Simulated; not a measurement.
# TiGa15P16, PBE +U: a self-consistent calculation at fixed positions

Program: an electronic-structure code (development build), plane waves with its own PAW datasets. The cell is a crystal's, with a point defect. It was generated, and needn't be a real material.

## Input

Lengths are in Å, energies in eV and positions fractional. Keys for the starting density, mixing and convergence are left out.

```yaml
crystal:
  lattice:
    - [-5.53068336, 5.53068336, 5.53068336]
    - [5.53068336, -5.53068336, 5.53068336]
    - [5.53068336, 5.53068336, -5.53068336]
  atoms:
    - { symbol: Ti, position: [0.0, 0.0, 0.0], spin: 1.0 }
    - { symbol: Ga, position: [0.0, 0.25, 0.75] }
    - { symbol: Ga, position: [0.0, 0.5, 0.5] }
    - { symbol: Ga, position: [0.0, 0.75, 0.25] }
    - { symbol: Ga, position: [0.25, 0.0, 0.75] }
    - { symbol: Ga, position: [0.25, 0.25, 0.5] }
    - { symbol: Ga, position: [0.25, 0.5, 0.25] }
    - { symbol: Ga, position: [0.25, 0.75, 0.0] }
    - { symbol: Ga, position: [0.5, 0.0, 0.5] }
    - { symbol: Ga, position: [0.5, 0.25, 0.25] }
    - { symbol: Ga, position: [0.5, 0.5, 0.0] }
    - { symbol: Ga, position: [0.5, 0.75, 0.75] }
    - { symbol: Ga, position: [0.75, 0.0, 0.25] }
    - { symbol: Ga, position: [0.75, 0.25, 0.0] }
    - { symbol: Ga, position: [0.75, 0.5, 0.75] }
    - { symbol: Ga, position: [0.75, 0.75, 0.5] }
    - { symbol: P, position: [0.264279596, 0.264279596, 0.264279596] }
    - { symbol: P, position: [0.25, 0.5, 0.0] }
    - { symbol: P, position: [0.25, 0.75, 0.75] }
    - { symbol: P, position: [0.25, 0.0, 0.5] }
    - { symbol: P, position: [0.5, 0.25, 0.0] }
    - { symbol: P, position: [0.5, 0.5, 0.75] }
    - { symbol: P, position: [0.5, 0.75, 0.5] }
    - { symbol: P, position: [0.5, 0.0, 0.25] }
    - { symbol: P, position: [0.75, 0.25, 0.75] }
    - { symbol: P, position: [0.75, 0.5, 0.5] }
    - { symbol: P, position: [0.75, 0.75, 0.25] }
    - { symbol: P, position: [0.735720404, 0.0, 0.0] }
    - { symbol: P, position: [0.0, 0.25, 0.5] }
    - { symbol: P, position: [0.0, 0.5, 0.25] }
    - { symbol: P, position: [0.0, 0.735720404, 0.0] }
    - { symbol: P, position: [0.0, 0.0, 0.735720404] }
kpoints:
  mp_grid: { grid: [3, 3, 3], shift: [0.5, 0.5, 0.5] }
magnetization:
  spin_polarized: true
scf:
  occupations: { method: fermi_dirac, width: 0.0273 }
hamiltonian:
  pseudopotentials: { kind: paw }
  xc: pbe
  hubbard:
    projectors: all-electron-ortho-atomic
    sites: [{ species: Ti, l: d, u_eff: 6.5 }]
basis:
  ecutwfc: 420
```

## Result

- Free energy: -71344.9642 eV per cell, -2229.5301 eV per atom (its zero depends on the PAW datasets)
- Energy extrapolated to zero smearing: -71344.9642 eV per cell
- Valence electrons: 287
- k-points at the start of the run: 14 (the crystal's symmetry wasn't imposed)
- Spin: collinear

Electrons near each atom are the smooth valence density's integral over a sphere (radii in Å: Ti 1.40, Ga 1.40, P 1.39). The spheres may overlap, only waves up to 11 Å⁻¹ are summed, and the values aren't ionic charges. The spin moments are the program's own, from other spheres that don't overlap.

| Atom | Electrons | Spin moment, μB |
|---|---|---|
| Ti 1 | 10.64 | 1.22 |
| Ga 2 | 12.22 | 0.00 |
| Ga 3 | 12.20 | 0.00 |
| Ga 4 | 12.22 | 0.00 |
| Ga 5 | 12.22 | 0.00 |
| Ga 6 | 12.22 | 0.00 |
| Ga 7 | 12.22 | 0.00 |
| Ga 8 | 12.22 | 0.00 |
| Ga 9 | 12.20 | 0.00 |
| Ga 10 | 12.22 | 0.00 |
| Ga 11 | 12.20 | 0.00 |
| Ga 12 | 12.22 | 0.00 |
| Ga 13 | 12.22 | 0.00 |
| Ga 14 | 12.22 | 0.00 |
| Ga 15 | 12.22 | 0.00 |
| Ga 16 | 12.22 | 0.00 |
| P 17 | 4.69 | -0.06 |
| P 18 | 4.60 | 0.00 |
| P 19 | 4.60 | -0.01 |
| P 20 | 4.60 | -0.01 |
| P 21 | 4.60 | 0.00 |
| P 22 | 4.60 | 0.00 |
| P 23 | 4.60 | -0.01 |
| P 24 | 4.60 | -0.01 |
| P 25 | 4.60 | -0.01 |
| P 26 | 4.60 | -0.01 |
| P 27 | 4.60 | 0.00 |
| P 28 | 4.69 | -0.06 |
| P 29 | 4.60 | -0.01 |
| P 30 | 4.60 | -0.01 |
| P 31 | 4.69 | -0.06 |
| P 32 | 4.69 | -0.06 |

Eigenvalues of the Hubbard occupation matrices (spin up; spin down):

- Ti 1 3d: 0.03 0.14 0.14 0.62 0.98; 0.02 0.03 0.10 0.11 0.11

Long-wave Fourier components of the smooth valence density, as its integral over the cell times exp(-iG·r), in electrons:

| h k l | d, Å | Re | Im |
|---|---|---|---|
| 0 0 1 | 7.822 | -2.02 | 0.00 |
| 0 1 0 | 7.822 | -2.04 | 0.00 |
| 0 1 -1 | 7.822 | -2.04 | 0.00 |
| 1 0 0 | 7.822 | -2.04 | 0.00 |
| 1 0 -1 | 7.822 | -2.04 | 0.00 |
| 1 -1 0 | 7.822 | -2.02 | 0.00 |
| 1 1 -1 | 5.531 | -2.80 | 0.00 |
| 1 -1 1 | 5.531 | -2.80 | 0.00 |
| 1 -1 -1 | 5.531 | -2.80 | 0.00 |
| 0 1 1 | 4.516 | -2.10 | 0.62 |
| 0 1 -2 | 4.516 | -2.10 | 0.62 |
| 0 2 -1 | 4.516 | -2.11 | -0.65 |
| 1 0 1 | 4.516 | -2.10 | 0.62 |
| 1 0 -2 | 4.516 | -2.10 | 0.62 |

This state isn't known to be the ground state.
